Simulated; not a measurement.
# Te7K8Mn4, PBE: a self-consistent calculation at fixed positions

Program: an electronic-structure code (development build), plane waves with its own PAW datasets. The cell is a crystal's, with a point defect. It was generated, and needn't be a real material.

## Input

Lengths are in Å, energies in eV and positions fractional. Keys for the starting density, mixing and convergence are left out.

```yaml
crystal:
  lattice:
    - [3.76916, 6.932576, 10.38752]
    - [7.593619, 0.007057, -0.024883]
    - [3.8149, 7.375003, -3.781749]
  atoms:
    - { symbol: Te, position: [0.450499, 0.290834, 0.332286] }
    - { symbol: Te, position: [0.95103, 0.306134, 0.839384] }
    - { symbol: Te, position: [0.050181, 0.710988, 0.152323] }
    - { symbol: Te, position: [0.304984, 0.06782, 0.907828] }
    - { symbol: Te, position: [0.812295, 0.118268, 0.423356] }
    - { symbol: Te, position: [0.195206, 0.909492, 0.569564] }
    - { symbol: Te, position: [0.69803, 0.923305, 0.072833] }
    - { symbol: K, position: [0.071369, 0.17999, 0.211102] }
    - { symbol: K, position: [0.562663, 0.198361, 0.71565] }
    - { symbol: K, position: [0.450041, 0.809619, 0.274196] }
    - { symbol: K, position: [0.922727, 0.824622, 0.776632] }
    - { symbol: K, position: [0.176548, 0.461889, 0.54277] }
    - { symbol: K, position: [0.665506, 0.506372, 0.032608] }
    - { symbol: K, position: [0.317571, 0.503523, 0.968069] }
    - { symbol: K, position: [0.821688, 0.516006, 0.483801] }
    - { symbol: Mn, position: [0.117763, 0.996223, 0.87957] }
    - { symbol: Mn, position: [0.62475, 0.022961, 0.371758] }
    - { symbol: Mn, position: [0.367988, 0.02254, 0.635644] }
    - { symbol: Mn, position: [0.871631, 0.978805, 0.13936] }
kpoints:
  mp_grid: { grid: [2, 3, 3], shift: [0.5, 0.5, 0.0] }
magnetization:
  spin_polarized: false
scf:
  occupations: { method: fermi_dirac }
  lower_state_search: "off"
hamiltonian:
  pseudopotentials: { kind: paw }
  xc: pbe
basis:
  ecutwfc: 420
```

## Result

- Free energy: -76759.1172 eV per cell, -4039.9535 eV per atom (its zero depends on the PAW datasets)
- Energy extrapolated to zero smearing: -76758.5556 eV per cell
- Valence electrons: 244
- k-points at the start of the run: 9
- Spin: not polarised

Electrons near each atom are the smooth valence density's integral over a sphere (radii in Å: Te 1.40, K 1.40, Mn 1.40). The spheres may overlap, only waves up to 11 Å⁻¹ are summed, and the values aren't ionic charges.

| Atom | Electrons |
|---|---|
| Te 1 | 14.14 |
| Te 2 | 14.11 |
| Te 3 | 14.14 |
| Te 4 | 14.15 |
| Te 5 | 14.08 |
| Te 6 | 14.06 |
| Te 7 | 14.11 |
| K 8 | 7.82 |
| K 9 | 7.81 |
| K 10 | 7.81 |
| K 11 | 7.82 |
| K 12 | 7.81 |
| K 13 | 7.80 |
| K 14 | 7.80 |
| K 15 | 7.82 |
| Mn 16 | 14.11 |
| Mn 17 | 14.01 |
| Mn 18 | 14.05 |
| Mn 19 | 14.07 |

Long-wave Fourier components of the smooth valence density, as its integral over the cell times exp(-iG·r), in electrons:

| h k l | d, Å | Re | Im |
|---|---|---|---|
| 1 0 0 | 12.414 | 15.4 | -4.23 |
| 0 0 1 | 8.225 | 8.69 | -10.9 |
| 1 0 1 | 7.250 | 59.7 | 13.9 |
| 1 1 1 | 6.731 | 49.1 | -9.06 |
| 0 1 0 | 6.723 | 72.7 | -17.2 |
| 0 1 1 | 6.581 | 11.1 | 17.3 |
| 1 1 0 | 6.543 | 0.90 | 14.9 |
| 1 0 -1 | 6.520 | -13.2 | -10.0 |
| 2 0 0 | 6.207 | -6.52 | 7.81 |
| 1 -1 0 | 5.433 | -6.25 | -15.1 |
| 2 1 1 | 5.421 | 8.35 | 0.53 |
| 2 0 1 | 5.253 | -1.37 | -18.0 |
| 1 -1 -1 | 5.193 | 0.84 | 13.8 |
| 2 1 0 | 5.160 | -1.32 | -10.8 |

This state isn't known to be the ground state.
